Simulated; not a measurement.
# Cu4Te6Hf2, PBEsol: a self-consistent calculation at fixed positions

Program: an electronic-structure code (development build), plane waves with its own PAW datasets. The cell is strained, with displaced atoms. It was generated, and needn't be a real material.

## Input

Lengths are in Å, energies in eV and positions fractional. Keys for the starting density, mixing and convergence are left out.

```yaml
crystal:
  lattice:
    - [0.069066, 3.995098, 0.060822]
    - [9.918232, -1.825582, -0.272725]
    - [1.0587, -0.092094, -7.175858]
  atoms:
    - { symbol: Cu, position: [0.929171, 0.906823, 0.136526] }
    - { symbol: Cu, position: [0.085358, 0.103186, 0.837839] }
    - { symbol: Te, position: [0.335584, 0.848069, 0.338025] }
    - { symbol: Te, position: [0.622291, 0.176444, 0.637258] }
    - { symbol: Te, position: [0.208727, 0.489617, 0.794667] }
    - { symbol: Te, position: [0.785312, 0.504336, 0.235155] }
    - { symbol: Cu, position: [0.344729, 0.590255, 0.397702] }
    - { symbol: Cu, position: [0.68434, 0.432301, 0.544913] }
    - { symbol: Te, position: [0.896781, 0.829965, 0.785273] }
    - { symbol: Te, position: [0.042533, 0.150027, 0.200845] }
    - { symbol: Hf, position: [0.335573, 0.698979, 0.037172] }
    - { symbol: Hf, position: [0.585303, 0.295697, 0.955117] }
kpoints:
  mp_grid: { grid: [5, 2, 3], shift: [0.0, 0.0, 0.0] }
magnetization:
  spin_polarized: false
scf:
  occupations: { method: fermi_dirac, width: 0.0518 }
  lower_state_search: "off"
hamiltonian:
  pseudopotentials: { kind: paw }
  xc: pbesol
basis:
  ecutwfc: 420
```

## Result

- Free energy: -98963.8207 eV per cell, -8246.9851 eV per atom (its zero depends on the PAW datasets)
- Energy extrapolated to zero smearing: -98963.8123 eV per cell
- Valence electrons: 224
- k-points at the start of the run: 16
- Spin: not polarised

Electrons near each atom are the smooth valence density's integral over a sphere (radii in Å: Cu 1.40, Te 1.40, Hf 1.40). The spheres may overlap, only waves up to 11 Å⁻¹ are summed, and the values aren't ionic charges.

| Atom | Electrons |
|---|---|
| Cu 1 | 18.84 |
| Cu 2 | 18.64 |
| Te 3 | 14.31 |
| Te 4 | 14.29 |
| Te 5 | 14.23 |
| Te 6 | 14.41 |
| Cu 7 | 18.75 |
| Cu 8 | 18.83 |
| Te 9 | 14.14 |
| Te 10 | 14.20 |
| Hf 11 | 23.95 |
| Hf 12 | 23.96 |

Long-wave Fourier components of the smooth valence density, as its integral over the cell times exp(-iG·r), in electrons:

| h k l | d, Å | Re | Im |
|---|---|---|---|
| 0 1 0 | 9.805 | -15.6 | 0.36 |
| 0 0 1 | 7.145 | 31.5 | -4.42 |
| 0 1 1 | 6.310 | 55.0 | 3.74 |
| 0 1 -1 | 5.356 | -10.9 | -0.98 |
| 0 2 0 | 4.903 | -3.69 | -3.08 |
| 0 2 1 | 4.409 | -33.7 | -8.84 |
| 1 0 0 | 3.942 | -3.23 | -4.81 |
| 1 -1 0 | 3.882 | 6.87 | -6.94 |
| 0 2 -1 | 3.755 | -33.2 | 7.88 |
| 0 0 2 | 3.573 | -3.13 | 7.90 |
| 0 1 2 | 3.558 | -29.3 | -14.3 |
| 1 -1 -1 | 3.507 | 6.22 | -1.82 |
| 1 1 0 | 3.468 | 75.3 | 4.29 |
| 1 0 1 | 3.456 | 9.23 | -11.4 |

This state isn't known to be the ground state.
